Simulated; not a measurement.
# S4Cu2Al2, PBEsol: a self-consistent calculation at fixed positions

Program: an electronic-structure code (development build), plane waves with its own PAW datasets. The cell is a known structure type with other elements put in, then strained and with its atoms displaced. It was generated, and needn't be a real material.

## Input

Lengths are in Å, energies in eV and positions fractional. Keys for the starting density, mixing and convergence are left out.

```yaml
crystal:
  lattice:
    - [-0.000468, 5.421627, 0.000256]
    - [5.423515, -0.000468, 0.000886]
    - [2.710663, 2.710331, -5.270072]
  atoms:
    - { symbol: S, position: [0.382022, 0.359456, 0.759616] }
    - { symbol: S, position: [0.59264, 0.143607, 0.258961] }
    - { symbol: S, position: [0.864209, 0.896512, 0.747192] }
    - { symbol: S, position: [0.13065, 0.626634, 0.262244] }
    - { symbol: Cu, position: [0.961287, 0.982054, 0.023502] }
    - { symbol: Cu, position: [0.760017, 0.219011, 0.479007] }
    - { symbol: Al, position: [0.490008, 0.519764, 0.001104] }
    - { symbol: Al, position: [0.243853, 0.717691, 0.530294] }
kpoints:
  mp_grid: { grid: [4, 4, 4], shift: [0.0, 0.0, 0.5] }
magnetization:
  spin_polarized: false
scf:
  occupations: { method: fermi_dirac }
  lower_state_search: "off"
hamiltonian:
  pseudopotentials: { kind: paw }
  xc: pbesol
basis:
  ecutwfc: 420
```

## Result

- Free energy: -17772.2266 eV per cell, -2221.5283 eV per atom (its zero depends on the PAW datasets)
- Energy extrapolated to zero smearing: -17772.2265 eV per cell
- Valence electrons: 68
- k-points at the start of the run: 32
- Spin: not polarised

Electrons near each atom are the smooth valence density's integral over a sphere (radii in Å: S 1.32, Cu 1.40, Al 1.40). The spheres may overlap, only waves up to 11 Å⁻¹ are summed, and the values aren't ionic charges.

| Atom | Electrons |
|---|---|
| S 1 | 5.43 |
| S 2 | 5.53 |
| S 3 | 5.51 |
| S 4 | 5.47 |
| Cu 5 | 18.58 |
| Cu 6 | 18.86 |
| Al 7 | 2.36 |
| Al 8 | 2.23 |

Long-wave Fourier components of the smooth valence density, as the integral over the cell of the density times exp(-iG·r), in electrons:

| h k l | d, Å | Re | Im |
|---|---|---|---|
| 0 0 1 | 5.271 | -0.41 | -4.53 |
| 0 1 0 | 4.823 | 18.7 | -14.2 |
| 0 1 1 | 4.822 | 10.3 | 14.9 |
| 1 0 0 | 4.822 | 15.1 | 19.0 |
| 1 0 1 | 4.821 | 15.4 | -13.7 |
| 1 -1 0 | 3.835 | 0.52 | 5.67 |
| 1 1 1 | 3.834 | 0.20 | -1.12 |
| 1 -1 1 | 3.101 | 29.9 | 8.74 |
| 1 1 0 | 3.101 | 29.4 | 18.3 |
| 1 -1 -1 | 3.101 | 30.3 | -12.3 |
| 1 1 2 | 3.100 | 28.5 | -4.56 |
| 0 1 -1 | 2.949 | 12.5 | 17.1 |
| 1 0 -1 | 2.949 | 10.7 | -8.60 |
| 1 0 2 | 2.949 | 12.0 | 13.1 |

This state isn't known to be the ground state.
